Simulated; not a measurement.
# C2Th, HSE06: a self-consistent calculation at fixed positions

Program: an electronic-structure code (development build), plane waves with its own PAW datasets. The cell is a known structure type with other elements put in, at an estimated volume. It was generated, and needn't be a real material.

## Input

Lengths are in Å, energies in eV and positions fractional. Keys for the starting density, mixing and convergence are left out.

```yaml
crystal:
  lattice:
    - [-2.043152, 2.043152, 2.59619]
    - [2.043152, -2.043152, 2.59619]
    - [2.043152, 2.043152, -2.59619]
  atoms:
    - { symbol: C, position: [0.75, 0.25, 0.5] }
    - { symbol: C, position: [0.25, 0.75, 0.5] }
    - { symbol: Th, position: [0.0, 0.0, 0.0] }
kpoints:
  mp_grid: { grid: [3, 3, 4], shift: [0, 0, 0] }
magnetization:
  spin_polarized: false
scf:
  occupations: { method: fermi_dirac }
hamiltonian:
  pseudopotentials: { kind: paw }
  xc: hse06
basis:
  ecutwfc: 420
```

## Result

The hybrid ran on the mesh above. Its free energy and density were then corrected to a 6×6×6 mesh, by adding the change that a PBE run showed between the two meshes.

- Free energy: -13732.9824 eV per cell, -4577.6608 eV per atom (its zero depends on the PAW datasets)
- Valence electrons: 20
- k-points at the start of the run: 14
- Spin: not polarised

Electrons near each atom are the smooth valence density's integral over a sphere (radii in Å: C 1.06, Th 1.40). The spheres may overlap, only waves up to 11 Å⁻¹ are summed, and the values aren't ionic charges.

| Atom | Electrons |
|---|---|
| C 1 | 3.63 |
| C 2 | 3.63 |
| Th 3 | 8.93 |

Long-wave Fourier components of the smooth valence density, as the integral over the cell of the density times exp(-iG·r), in electrons:

| h k l | d, Å | Re | Im |
|---|---|---|---|
| 0 1 0 | 3.211 | 4.41 | 0.00 |
| 0 1 -1 | 3.211 | 4.42 | 0.00 |
| 1 0 0 | 3.211 | 4.41 | 0.00 |
| 1 0 -1 | 3.211 | 4.42 | 0.00 |
| 0 0 1 | 2.889 | -0.91 | 0.00 |
| 1 -1 0 | 2.889 | -0.87 | 0.00 |
| 1 1 -1 | 2.596 | -1.22 | 0.00 |
| 1 -1 1 | 2.043 | 3.46 | 0.00 |
| 1 -1 -1 | 2.043 | 3.46 | 0.00 |
| 0 2 -1 | 1.931 | 2.95 | 0.00 |
| 1 1 0 | 1.931 | 2.99 | 0.00 |
| 1 1 -2 | 1.931 | 2.99 | 0.00 |
| 2 0 -1 | 1.931 | 2.95 | 0.00 |
| 0 1 1 | 1.724 | 0.29 | 0.00 |

This state isn't known to be the ground state.
